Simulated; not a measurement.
# K4HgP2, LDA with spin-orbit coupling: a self-consistent calculation at fixed positions

Program: an electronic-structure code (development build), plane waves with its own PAW datasets. The cell is strained, with displaced atoms. It was generated, and needn't be a real material.

## Input

Lengths are in Å, energies in eV and positions fractional. Keys for the starting density, mixing and convergence are left out.

```yaml
crystal:
  lattice:
    - [2.831172, 4.589636, -0.105936]
    - [-2.830924, 4.589493, -0.074269]
    - [-0.050295, -3.224682, 9.410657]
  atoms:
    - { symbol: K, position: [0.387738, 0.390999, 0.168764] }
    - { symbol: K, position: [0.612302, 0.619627, 0.83875] }
    - { symbol: Hg, position: [0.011457, 0.996503, 0.997165] }
    - { symbol: P, position: [0.095287, 0.083979, 0.265834] }
    - { symbol: P, position: [0.909131, 0.910988, 0.729474] }
    - { symbol: K, position: [0.213559, 0.197592, 0.626286] }
    - { symbol: K, position: [0.782122, 0.783527, 0.379301] }
kpoints:
  mp_grid: { grid: [4, 4, 2], shift: [0.5, 0.0, 0.5] }
magnetization:
  noncollinear: true
  spin_orbit: true
scf:
  occupations: { method: fermi_dirac }
hamiltonian:
  pseudopotentials: { kind: paw_fr }
  xc: lda
basis:
  ecutwfc: 420
```

## Result

- Free energy: -21001.1058 eV per cell, -3000.1580 eV per atom (its zero depends on the PAW datasets)
- Energy extrapolated to zero smearing: -21001.1050 eV per cell
- Valence electrons: 66
- k-points at the start of the run: 16
- Spin: spinor wavefunctions, with every site's spin moment under 0.01 μB

Electrons near each atom are the smooth valence density's integral over a sphere (radii in Å: K 1.40, Hg 1.40, P 1.39). The spheres may overlap, only waves up to 11 Å⁻¹ are summed, and the values aren't ionic charges.

| Atom | Electrons |
|---|---|
| K 1 | 7.85 |
| K 2 | 7.85 |
| Hg 3 | 18.66 |
| P 4 | 4.29 |
| P 5 | 4.30 |
| K 6 | 7.84 |
| K 7 | 7.84 |

Long-wave Fourier components of the smooth valence density, as its integral over the cell times exp(-iG·r), in electrons:

| h k l | d, Å | Re | Im |
|---|---|---|---|
| 0 0 1 | 9.345 | 14.5 | 0.33 |
| 0 1 0 | 4.741 | 15.8 | 1.01 |
| 1 0 0 | 4.725 | 14.8 | -1.22 |
| 0 0 2 | 4.673 | 2.83 | 0.66 |
| 1 0 -1 | 4.597 | 10.3 | -1.83 |
| 0 1 -1 | 4.571 | 9.87 | -0.83 |
| 1 1 -1 | 4.554 | 15.5 | -0.71 |
| 1 1 0 | 4.312 | 8.86 | -1.67 |
| 0 1 1 | 3.952 | 5.69 | 1.41 |
| 1 0 1 | 3.918 | 6.10 | -0.55 |
| 1 1 -2 | 3.905 | 5.26 | -0.73 |
| 1 0 -2 | 3.707 | 32.1 | -0.26 |
| 0 1 -2 | 3.673 | 31.9 | 1.10 |
| 1 1 1 | 3.487 | 30.8 | -0.53 |

This state isn't known to be the ground state.
